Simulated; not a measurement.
# Ni2Sb2, PBE +U: a self-consistent calculation at fixed positions

Program: an electronic-structure code (development build), plane waves with its own PAW datasets. The cell is a known structure type with other elements put in, at an estimated volume. It was generated, and needn't be a real material.

## Input

Lengths are in Å, energies in eV and positions fractional. Keys for the starting density, mixing and convergence are left out.

```yaml
crystal:
  lattice:
    - [2.72113644, 2.72113644, 0.0]
    - [-2.72113644, 2.72113644, 0.0]
    - [0.0, 0.0, 5.44227288]
  atoms:
    - { symbol: Ni, position: [0.0, 0.0, 0.0], spin: 3.0 }
    - { symbol: Ni, position: [0.5, 0.5, 0.5], spin: 3.0 }
    - { symbol: Sb, position: [0.0, 0.0, 0.5] }
    - { symbol: Sb, position: [0.5, 0.5, 0.0] }
kpoints:
  mp_grid: { grid: [5, 5, 4], shift: [0.0, 0.0, 0.0] }
magnetization:
  spin_polarized: true
scf:
  occupations: { method: gaussian, width: 0.0125 }
  lower_state_search: "off"
hamiltonian:
  pseudopotentials: { kind: paw }
  xc: pbe
  hubbard:
    projectors: all-electron-ortho-atomic
    sites: [{ species: Ni, l: d, u_eff: 3.35 }]
basis:
  ecutwfc: 420
```

## Result

- Free energy: -24645.2705 eV per cell, -6161.3176 eV per atom (its zero depends on the PAW datasets)
- Energy extrapolated to zero smearing: -24645.2703 eV per cell
- Valence electrons: 66
- k-points at the start of the run: 18
- Spin: collinear
- Total spin moment of the cell: about 0.5 μB

Electrons near each atom are the smooth valence density's integral over a sphere (radii in Å: Ni 1.38, Sb 1.40). The spheres may overlap, only waves up to 11 Å⁻¹ are summed, and the values aren't ionic charges. The spin moments are the program's own, from other spheres that don't overlap.

| Atom | Electrons | Spin moment, μB |
|---|---|---|
| Ni 1 | 17.53 | 0.28 |
| Ni 2 | 17.53 | 0.28 |
| Sb 3 | 13.08 | -0.01 |
| Sb 4 | 13.08 | -0.01 |

Long-wave Fourier components of the smooth valence density, as its integral over the cell times exp(-iG·r), in electrons:

| h k l | d, Å | Re | Im |
|---|---|---|---|
| 0 1 1 | 3.142 | 9.59 | 0.00 |
| 0 1 -1 | 3.142 | 9.59 | 0.00 |
| 1 0 1 | 3.142 | 9.59 | 0.00 |
| 1 0 -1 | 3.142 | 9.59 | 0.00 |
| 1 1 0 | 2.721 | 42.1 | 0.00 |
| 1 -1 0 | 2.721 | 42.1 | 0.00 |
| 0 0 2 | 2.721 | 42.1 | 0.00 |
| 0 2 0 | 1.924 | 31.6 | 0.00 |
| 1 1 2 | 1.924 | 31.5 | 0.00 |
| 1 1 -2 | 1.924 | 31.5 | 0.00 |
| 1 -1 2 | 1.924 | 31.5 | 0.00 |
| 1 -1 -2 | 1.924 | 31.5 | 0.00 |
| 2 0 0 | 1.924 | 31.6 | 0.00 |
| 0 1 3 | 1.641 | 8.43 | 0.00 |

This state isn't known to be the ground state.
